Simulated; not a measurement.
# Tb4P4, a composed functional: a self-consistent calculation at fixed positions

Program: an electronic-structure code (development build), plane waves with its own PAW datasets. The cell is strained, with displaced atoms. It was generated, and needn't be a real material.

## Input

Lengths are in Å, energies in eV and positions fractional. Keys for the starting density, mixing and convergence are left out.

```yaml
crystal:
  lattice:
    - [-2.916898, 5.788757, 2.868663]
    - [2.933071, -2.907384, 5.779509]
    - [2.889219, 2.877138, 0.006803]
  atoms:
    - { symbol: Tb, position: [0.027983, 0.984432, 0.088192] }
    - { symbol: Tb, position: [0.952021, 0.48076, 0.482918] }
    - { symbol: Tb, position: [0.462289, 0.758005, 0.803332] }
    - { symbol: Tb, position: [0.540885, 0.26119, 0.175876] }
    - { symbol: P, position: [0.194479, 0.372963, 0.856184] }
    - { symbol: P, position: [0.22721, 0.856949, 0.353672] }
    - { symbol: P, position: [0.742248, 0.0965, 0.642677] }
    - { symbol: P, position: [0.728857, 0.621479, 0.200064] }
kpoints:
  mp_grid: { grid: [3, 3, 5], shift: [0.5, 0.5, 0.0] }
magnetization:
  spin_polarized: false
scf:
  occupations: { method: fermi_dirac }
  lower_state_search: "off"
hamiltonian:
  pseudopotentials: { kind: paw }
  xc: { exchange: rpw86, correlation: lyp }
basis:
  ecutwfc: 420
```

## Result

- Free energy: -43068.1929 eV per cell, -5383.5241 eV per atom (its zero depends on the PAW datasets)
- Energy extrapolated to zero smearing: -43067.8192 eV per cell
- Valence electrons: 96
- k-points at the start of the run: 23
- Spin: not polarised

Electrons near each atom are the smooth valence density's integral over a sphere (radii in Å: Tb 1.40, P 1.39). The spheres may overlap, only waves up to 11 Å⁻¹ are summed, and the values aren't ionic charges.

| Atom | Electrons |
|---|---|
| Tb 1 | 17.01 |
| Tb 2 | 16.92 |
| Tb 3 | 16.86 |
| Tb 4 | 16.83 |
| P 5 | 4.49 |
| P 6 | 4.91 |
| P 7 | 4.68 |
| P 8 | 4.68 |

Long-wave Fourier components of the smooth valence density, as its integral over the cell times exp(-iG·r), in electrons:

| h k l | d, Å | Re | Im |
|---|---|---|---|
| 0 1 0 | 6.982 | -0.19 | 0.44 |
| 1 0 0 | 6.678 | 1.32 | 2.63 |
| 1 -1 0 | 5.342 | -8.05 | -6.14 |
| 1 1 0 | 4.435 | 8.36 | -7.88 |
| 0 0 1 | 3.901 | 7.83 | -8.64 |
| 1 0 1 | 3.898 | -5.94 | -15.1 |
| 0 1 1 | 3.494 | 2.31 | -3.02 |
| 0 2 0 | 3.491 | 0.02 | 8.82 |
| 1 -1 1 | 3.477 | -7.33 | -8.84 |
| 1 -2 0 | 3.358 | 39.4 | -1.17 |
| 2 0 0 | 3.339 | 35.4 | -0.70 |
| 1 1 1 | 3.335 | 36.9 | -2.79 |
| 0 1 -1 | 3.324 | 36.2 | 3.38 |
| 2 -1 0 | 3.254 | 11.5 | -9.11 |

This state isn't known to be the ground state.
